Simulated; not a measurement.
# SiSe2, r2SCAN: a self-consistent calculation at fixed positions

Program: an electronic-structure code (development build), plane waves with its own PAW datasets. The cell is a known structure type with other elements put in, at an estimated volume. It was generated, and needn't be a real material.

## Input

Lengths are in Å, energies in eV and positions fractional. Keys for the starting density, mixing and convergence are left out.

```yaml
crystal:
  lattice:
    - [3.990653, 0.0, 0.0]
    - [-1.995326, 3.456008, 0.0]
    - [0.0, 0.0, 6.256374]
  atoms:
    - { symbol: Si, position: [0.0, 0.0, 0.0] }
    - { symbol: Se, position: [0.33333, 0.66667, 0.265] }
    - { symbol: Se, position: [0.66667, 0.33333, 0.735] }
kpoints:
  mp_grid: { grid: [5, 5, 3], shift: [0.0, 0.0, 0.5] }
magnetization:
  spin_polarized: false
scf:
  occupations: { method: fermi_dirac }
  lower_state_search: "off"
hamiltonian:
  pseudopotentials: { kind: paw }
  xc: r2scan
basis:
  ecutwfc: 500
```

## Result

- Free energy: -11594.4883 eV per cell, -3864.8294 eV per atom (its zero depends on the PAW datasets)
- Energy extrapolated to zero smearing: -11594.4721 eV per cell
- Valence electrons: 36
- k-points at the start of the run: 12
- Spin: not polarised

Electrons near each atom are the smooth valence density's integral over a sphere (radii in Å: Si 1.40, Se 1.40). The spheres may overlap, only waves up to 11 Å⁻¹ are summed, and the values aren't ionic charges.

| Atom | Electrons |
|---|---|
| Si 1 | 2.62 |
| Se 2 | 14.71 |
| Se 3 | 14.71 |

Long-wave Fourier components of the smooth valence density, as the integral over the cell of the density times exp(-iG·r), in electrons:

| h k l | d, Å | Re | Im |
|---|---|---|---|
| 0 0 1 | 6.256 | 0.12 | 0.00 |
| 0 1 0 | 3.456 | -10.5 | 0.00 |
| 1 0 0 | 3.456 | -10.5 | 0.00 |
| 1 -1 0 | 3.456 | -10.5 | 0.00 |
| 0 0 2 | 3.128 | -20.8 | 0.00 |
| 0 1 1 | 3.025 | 20.7 | 0.00 |
| 0 1 -1 | 3.025 | -16.9 | 0.00 |
| 1 0 1 | 3.025 | -16.9 | 0.00 |
| 1 0 -1 | 3.025 | 20.7 | 0.00 |
| 1 -1 1 | 3.025 | 20.7 | 0.00 |
| 1 -1 -1 | 3.025 | -16.9 | 0.00 |
| 0 1 2 | 2.319 | 6.11 | 0.00 |
| 0 1 -2 | 2.319 | 11.8 | 0.00 |
| 1 0 2 | 2.319 | 11.8 | 0.00 |

This state isn't known to be the ground state.
